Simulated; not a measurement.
# Ni2O8S2N, LDA +U: a self-consistent calculation at fixed positions

Program: an electronic-structure code (development build), plane waves with its own PAW datasets. The cell is a crystal's, with a point defect. It was generated, and needn't be a real material.

## Input

Lengths are in Å, energies in eV and positions fractional. Keys for the starting density, mixing and convergence are left out.

```yaml
crystal:
  lattice:
    - [2.678338, 4.050629, -0.003426]
    - [2.679461, -4.051368, -0.000487]
    - [0.004811, 0.002376, -6.535786]
  atoms:
    - { symbol: Ni, position: [0.996983, 0.011114, 0.980462] }
    - { symbol: Ni, position: [0.00517, 0.022954, 0.502979] }
    - { symbol: O, position: [0.277272, 0.80426, 0.976984] }
    - { symbol: O, position: [0.722985, 0.278321, 0.451048] }
    - { symbol: O, position: [0.750254, 0.264301, 0.99261] }
    - { symbol: O, position: [0.25604, 0.781287, 0.525651] }
    - { symbol: S, position: [0.338777, 0.637916, 0.761756] }
    - { symbol: S, position: [0.645736, 0.350233, 0.24473] }
    - { symbol: O, position: [0.679342, 0.730932, 0.744354] }
    - { symbol: O, position: [0.310234, 0.213714, 0.243667] }
    - { symbol: O, position: [0.802674, 0.724793, 0.240589] }
    - { symbol: O, position: [0.243422, 0.293769, 0.74487] }
    - { symbol: "N", position: [0.563399, 0.207638, 0.768681] }
  symmetry: { detect: false, time_reversal: true }
kpoints:
  mp_grid: { grid: [4, 4, 3], shift: [0.0, 0.0, 0.5] }
magnetization:
  spin_polarized: true
scf:
  occupations: { method: fermi_dirac, width: 0.0157 }
  lower_state_search: "off"
hamiltonian:
  pseudopotentials: { kind: paw }
  xc: lda
  hubbard:
    projectors: all-electron-ortho-atomic
    sites: [{ species: Ni, l: d, u_eff: 6.57 }]
total_charge: -1
basis:
  ecutwfc: 420
```

## Result

- Free energy: -18071.5596 eV per cell, -1390.1200 eV per atom (its zero depends on the PAW datasets)
- Energy extrapolated to zero smearing: -18071.5583 eV per cell
- Valence electrons: 102
- k-points at the start of the run: 26
- Spin: collinear
- Total spin moment of the cell: about 0.7 μB

Electrons near each atom are the smooth valence density's integral over a sphere (radii in Å: Ni 1.38, O 0.95, S 1.32, N 1.02). The spheres may overlap, only waves up to 11 Å⁻¹ are summed, and the values aren't ionic charges. The spin moments are the program's own, from other spheres that don't overlap.

| Atom | Electrons | Spin moment, μB |
|---|---|---|
| Ni 1 | 17.46 | -1.61 |
| Ni 2 | 17.57 | 0.92 |
| O 3 | 5.65 | 0.03 |
| O 4 | 5.87 | -0.01 |
| O 5 | 5.62 | -0.02 |
| O 6 | 5.56 | 0.08 |
| S 7 | 7.71 | 0.01 |
| S 8 | 8.27 | 0.00 |
| O 9 | 5.83 | 0.01 |
| O 10 | 5.88 | -0.02 |
| O 11 | 5.69 | -0.03 |
| O 12 | 5.86 | 0.03 |
| N 13 | 4.43 | 0.84 |

Long-wave Fourier components of the smooth valence density, as its integral over the cell times exp(-iG·r), in electrons:

| h k l | d, Å | Re | Im |
|---|---|---|---|
| 0 0 1 | 6.536 | 1.11 | 7.03 |
| 0 1 0 | 4.470 | 27.0 | -7.21 |
| 1 0 0 | 4.468 | 18.9 | 0.80 |
| 1 -1 0 | 4.051 | 23.9 | -5.99 |
| 1 0 1 | 3.692 | 6.13 | -1.39 |
| 0 1 1 | 3.691 | -3.09 | 1.75 |
| 0 1 -1 | 3.688 | 4.71 | -0.83 |
| 1 0 -1 | 3.686 | -7.38 | 3.85 |
| 1 -1 1 | 3.444 | -11.9 | 0.50 |
| 1 -1 -1 | 3.442 | 9.92 | -0.15 |
| 0 0 2 | 3.268 | 17.9 | 5.20 |
| 1 1 0 | 2.679 | 29.2 | -3.06 |
| 1 0 2 | 2.640 | 27.5 | 0.20 |
| 0 1 2 | 2.639 | 32.2 | 2.54 |

This state isn't known to be the ground state.
